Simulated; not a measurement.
# S8Cu4Cd2Ge2, PBE: a self-consistent calculation at fixed positions

Program: an electronic-structure code (development build), plane waves with its own PAW datasets. The cell matches entry 2107119 of the Crystallography Open Database, at 0.982 times its volume per atom.

## Input

Lengths are in Å, energies in eV and positions fractional. Keys for the starting density, mixing and convergence are left out.

```yaml
crystal:
  lattice:
    - [7.645412, 0.0, 0.0]
    - [0.0, 6.515299, 0.0]
    - [0.0, 0.0, 6.260849]
  atoms:
    - { symbol: S, position: [0.226, 0.344, 0.359] }
    - { symbol: S, position: [0.274, 0.656, 0.859] }
    - { symbol: S, position: [0.774, 0.344, 0.359] }
    - { symbol: S, position: [0.726, 0.656, 0.859] }
    - { symbol: S, position: [0.0, 0.199, 0.838] }
    - { symbol: S, position: [0.5, 0.801, 0.338] }
    - { symbol: Cu, position: [0.252, 0.324, 0.0] }
    - { symbol: Cu, position: [0.248, 0.676, 0.5] }
    - { symbol: Cu, position: [0.748, 0.324, 0.0] }
    - { symbol: Cu, position: [0.752, 0.676, 0.5] }
    - { symbol: S, position: [0.0, 0.851, 0.394] }
    - { symbol: S, position: [0.5, 0.149, 0.894] }
    - { symbol: Cd, position: [0.0, 0.848, 0.995] }
    - { symbol: Cd, position: [0.5, 0.152, 0.495] }
    - { symbol: Ge, position: [0.0, 0.179, 0.49] }
    - { symbol: Ge, position: [0.5, 0.821, 0.99] }
kpoints:
  mp_grid: { grid: [3, 3, 3], shift: [0.5, 0.0, 0.0] }
magnetization:
  spin_polarized: false
scf:
  occupations: { method: fermi_dirac }
  lower_state_search: "off"
hamiltonian:
  pseudopotentials: { kind: paw }
  xc: pbe
basis:
  ecutwfc: 420
```

## Result

- Free energy: -58822.3176 eV per cell, -3676.3948 eV per atom (its zero depends on the PAW datasets)
- Energy extrapolated to zero smearing: -58822.3170 eV per cell
- Valence electrons: 192
- k-points at the start of the run: 8
- Spin: not polarised

Electrons near each atom are the smooth valence density's integral over a sphere (radii in Å: S 1.32, Cu 1.40, Cd 1.40, Ge 1.40). The spheres may overlap, only waves up to 11 Å⁻¹ are summed, and the values aren't ionic charges.

| Atom | Electrons |
|---|---|
| S 1 | 5.50 |
| S 2 | 5.50 |
| S 3 | 5.50 |
| S 4 | 5.50 |
| S 5 | 5.52 |
| S 6 | 5.52 |
| Cu 7 | 18.77 |
| Cu 8 | 18.77 |
| Cu 9 | 18.77 |
| Cu 10 | 18.77 |
| S 11 | 5.50 |
| S 12 | 5.50 |
| Cd 13 | 18.79 |
| Cd 14 | 18.79 |
| Ge 15 | 13.53 |
| Ge 16 | 13.53 |

Long-wave Fourier components of the smooth valence density, as its integral over the cell times exp(-iG·r), in electrons:

| h k l | d, Å | Re | Im |
|---|---|---|---|
| 0 1 0 | 6.515 | -2.25 | 0.00 |
| 1 1 0 | 4.959 | 0.00 | 3.60 |
| 1 -1 0 | 4.959 | 0.00 | -3.60 |
| 1 0 1 | 4.844 | 5.39 | -0.42 |
| 1 0 -1 | 4.844 | 5.39 | 0.42 |
| 0 1 1 | 4.514 | -1.96 | -13.0 |
| 0 1 -1 | 4.514 | 1.96 | -13.0 |
| 1 1 1 | 3.887 | 7.46 | 0.26 |
| 1 1 -1 | 3.887 | 7.46 | -0.26 |
| 1 -1 1 | 3.887 | 7.46 | 0.26 |
| 1 -1 -1 | 3.887 | 7.46 | -0.26 |
| 2 0 0 | 3.823 | -11.1 | 0.00 |
| 2 1 0 | 3.297 | 64.3 | 0.00 |
| 2 -1 0 | 3.297 | 64.3 | 0.00 |

This state isn't known to be the ground state.
